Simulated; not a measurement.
# Pd3RhC4, PBE: a self-consistent calculation at fixed positions

Program: an electronic-structure code (development build), plane waves with its own PAW datasets. The cell is a known structure type with other elements put in, then strained and with its atoms displaced. It was generated, and needn't be a real material.

## Input

Lengths are in Å, energies in eV and positions fractional. Keys for the starting density, mixing and convergence are left out.

```yaml
crystal:
  lattice:
    - [-0.015524, 4.3338, -0.004112]
    - [3.150898, -0.011531, -0.084288]
    - [1.724212, 2.166806, -5.894426]
  atoms:
    - { symbol: Pd, position: [0.534313, 0.992872, 0.981507] }
    - { symbol: Pd, position: [0.1869, 0.181993, 0.634699] }
    - { symbol: Pd, position: [0.813774, 0.817629, 0.372349] }
    - { symbol: Rh, position: [0.015678, 0.505245, 0.007776] }
    - { symbol: C, position: [0.525933, 0.356454, 0.272923] }
    - { symbol: C, position: [0.212568, 0.389002, 0.238893] }
    - { symbol: C, position: [0.490564, 0.64403, 0.752411] }
    - { symbol: C, position: [0.809981, 0.656018, 0.735112] }
kpoints:
  mp_grid: { grid: [5, 6, 3], shift: [0.0, 0.0, 0.0] }
magnetization:
  spin_polarized: false
scf:
  occupations: { method: fermi_dirac }
  lower_state_search: "off"
hamiltonian:
  pseudopotentials: { kind: paw }
  xc: pbe
basis:
  ecutwfc: 420
```

## Result

- Free energy: -28317.2504 eV per cell, -3539.6563 eV per atom (its zero depends on the PAW datasets)
- Energy extrapolated to zero smearing: -28317.1876 eV per cell
- Valence electrons: 87
- k-points at the start of the run: 46
- Spin: not polarised

Electrons near each atom are the smooth valence density's integral over a sphere (radii in Å: Pd 1.40, Rh 1.40, C 1.06). The spheres may overlap, only waves up to 11 Å⁻¹ are summed, and the values aren't ionic charges.

| Atom | Electrons |
|---|---|
| Pd 1 | 17.83 |
| Pd 2 | 17.58 |
| Pd 3 | 17.59 |
| Rh 4 | 17.03 |
| C 5 | 4.05 |
| C 6 | 4.17 |
| C 7 | 4.30 |
| C 8 | 4.32 |

Long-wave Fourier components of the smooth valence density, as its integral over the cell times exp(-iG·r), in electrons:

| h k l | d, Å | Re | Im |
|---|---|---|---|
| 0 0 1 | 5.844 | 8.56 | 1.61 |
| 1 0 1 | 4.066 | 6.00 | -1.02 |
| 1 0 0 | 4.061 | 6.18 | 1.85 |
| 0 1 1 | 3.081 | 3.07 | 3.08 |
| 0 1 0 | 2.999 | 4.72 | 1.34 |
| 0 0 2 | 2.922 | 11.0 | 1.65 |
| 1 0 2 | 2.901 | -19.6 | -2.31 |
| 1 0 -1 | 2.894 | -17.6 | 2.09 |
| 1 -1 0 | 2.556 | 5.09 | 3.18 |
| 1 1 1 | 2.538 | 5.02 | 1.20 |
| 0 1 2 | 2.515 | -12.9 | 4.32 |
| 0 1 -1 | 2.387 | -11.6 | -1.55 |
| 1 -1 -1 | 2.378 | -30.3 | 3.42 |
| 1 1 2 | 2.366 | -29.5 | 2.36 |

This state isn't known to be the ground state.
